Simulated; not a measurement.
# Al2H6, BLYP: a self-consistent calculation at fixed positions

Program: an electronic-structure code (development build), plane waves with its own PAW datasets. The cell is strained, with displaced atoms. It was generated, and needn't be a real material.

## Input

Lengths are in Å, energies in eV and positions fractional. Keys for the starting density, mixing and convergence are left out.

```yaml
crystal:
  lattice:
    - [2.201199, 3.822667, -0.014369]
    - [-2.253396, 3.852802, -0.010399]
    - [0.013882, -2.571156, 3.974686]
  atoms:
    - { symbol: Al, position: [0.98678, 0.982624, 0.936749] }
    - { symbol: Al, position: [0.472696, 0.534153, 0.539693] }
    - { symbol: H, position: [0.865062, 0.626181, 0.748849] }
    - { symbol: H, position: [0.210956, 0.909877, 0.780006] }
    - { symbol: H, position: [0.632289, 0.193264, 0.72238] }
    - { symbol: H, position: [0.066576, 0.445476, 0.297605] }
    - { symbol: H, position: [0.760176, 0.113048, 0.223126] }
    - { symbol: H, position: [0.379455, 0.741096, 0.214154] }
kpoints:
  mp_grid: { grid: [5, 5, 5], shift: [0.5, 0.0, 0.0] }
magnetization:
  spin_polarized: false
scf:
  occupations: { method: fermi_dirac, width: 0.0241 }
  lower_state_search: "off"
hamiltonian:
  pseudopotentials: { kind: paw }
  xc: blyp
basis:
  ecutwfc: 420
```

## Result

- Free energy: -1175.4783 eV per cell, -146.9348 eV per atom (its zero depends on the PAW datasets)
- Energy extrapolated to zero smearing: -1175.4783 eV per cell
- Valence electrons: 12
- k-points at the start of the run: 63
- Spin: not polarised

Electrons near each atom are the smooth valence density's integral over a sphere (radii in Å: Al 1.40, H 0.66). The spheres may overlap, only waves up to 11 Å⁻¹ are summed, and the values aren't ionic charges.

| Atom | Electrons |
|---|---|
| Al 1 | 2.89 |
| Al 2 | 2.21 |
| H 3 | 0.78 |
| H 4 | 0.88 |
| H 5 | 0.80 |
| H 6 | 0.70 |
| H 7 | 0.70 |
| H 8 | 0.70 |

Long-wave Fourier components of the smooth valence density, as its integral over the cell times exp(-iG·r), in electrons:

| h k l | d, Å | Re | Im |
|---|---|---|---|
| 0 0 1 | 3.966 | 0.07 | 0.58 |
| 0 1 0 | 3.683 | 0.29 | 0.55 |
| 1 1 -1 | 3.659 | 0.60 | -0.36 |
| 1 0 0 | 3.641 | 0.45 | 0.29 |
| 0 1 -1 | 3.250 | 1.86 | -0.32 |
| 1 0 -1 | 3.227 | 1.39 | -0.11 |
| 1 1 0 | 3.215 | 1.71 | 0.38 |
| 1 1 -2 | 2.358 | -0.68 | 0.47 |
| 0 1 1 | 2.358 | 0.24 | 0.83 |
| 1 0 1 | 2.344 | -0.57 | -0.02 |
| 1 2 -1 | 2.232 | -1.15 | -0.13 |
| 1 -1 0 | 2.227 | -1.88 | -0.10 |
| 2 1 -1 | 2.205 | -1.97 | -0.25 |
| 0 1 -2 | 2.030 | -0.17 | 0.08 |

This state isn't known to be the ground state.
